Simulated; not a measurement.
# Ce2C4Si4, PBE: a self-consistent calculation at fixed positions

Program: an electronic-structure code (development build), plane waves with its own PAW datasets. The cell is a known structure type with other elements put in, then strained and with its atoms displaced. It was generated, and needn't be a real material.

## Input

Lengths are in Å, energies in eV and positions fractional. Keys for the starting density, mixing and convergence are left out.

```yaml
crystal:
  lattice:
    - [5.972449, -0.009931, -0.005314]
    - [-0.009931, 5.922674, -0.002986]
    - [-0.003786, -0.002127, 4.240756]
  atoms:
    - { symbol: Ce, position: [0.006976, 0.005939, 0.99187] }
    - { symbol: Ce, position: [0.490949, 0.496646, 0.993097] }
    - { symbol: C, position: [0.151402, 0.657224, 0.494974] }
    - { symbol: C, position: [0.336723, 0.157341, 0.497] }
    - { symbol: C, position: [0.836476, 0.339487, 0.497719] }
    - { symbol: C, position: [0.665575, 0.842039, 0.502363] }
    - { symbol: Si, position: [0.362466, 0.859577, 0.482431] }
    - { symbol: Si, position: [0.133614, 0.364297, 0.49886] }
    - { symbol: Si, position: [0.633365, 0.133217, 0.505585] }
    - { symbol: Si, position: [0.865286, 0.645954, 0.494513] }
kpoints:
  mp_grid: { grid: [3, 3, 4], shift: [0.5, 0.0, 0.5] }
magnetization:
  spin_polarized: false
scf:
  occupations: { method: fermi_dirac }
  lower_state_search: "off"
hamiltonian:
  pseudopotentials: { kind: paw }
  xc: pbe
basis:
  ecutwfc: 420
```

## Result

- Free energy: -16694.7299 eV per cell, -1669.4730 eV per atom (its zero depends on the PAW datasets)
- Energy extrapolated to zero smearing: -16694.4995 eV per cell
- Valence electrons: 56
- k-points at the start of the run: 18
- Spin: not polarised

Electrons near each atom are the smooth valence density's integral over a sphere (radii in Å: Ce 1.40, C 1.06, Si 1.40). The spheres may overlap, only waves up to 11 Å⁻¹ are summed, and the values aren't ionic charges.

| Atom | Electrons |
|---|---|
| Ce 1 | 9.39 |
| Ce 2 | 9.39 |
| C 3 | 4.35 |
| C 4 | 4.28 |
| C 5 | 4.24 |
| C 6 | 4.33 |
| Si 7 | 4.91 |
| Si 8 | 5.06 |
| Si 9 | 5.07 |
| Si 10 | 5.13 |

Long-wave Fourier components of the smooth valence density, as its integral over the cell times exp(-iG·r), in electrons:

| h k l | d, Å | Re | Im |
|---|---|---|---|
| 1 0 0 | 5.972 | 0.31 | -0.80 |
| 0 1 0 | 5.923 | 0.15 | -0.37 |
| 0 0 1 | 4.241 | -6.38 | 0.29 |
| 1 -1 0 | 4.213 | 7.07 | 0.09 |
| 1 1 0 | 4.198 | 6.74 | 0.27 |
| 1 0 -1 | 3.461 | 0.00 | -0.73 |
| 1 0 1 | 3.455 | -0.49 | -0.71 |
| 0 1 -1 | 3.450 | -0.30 | -0.49 |
| 0 1 1 | 3.446 | 0.12 | -0.33 |
| 1 -1 -1 | 2.989 | 13.7 | -0.35 |
| 1 -1 1 | 2.988 | 13.5 | 0.89 |
| 1 1 -1 | 2.986 | 13.9 | -0.68 |
| 2 0 0 | 2.986 | 4.26 | -0.03 |
| 1 1 1 | 2.981 | 13.6 | 0.17 |

This state isn't known to be the ground state.
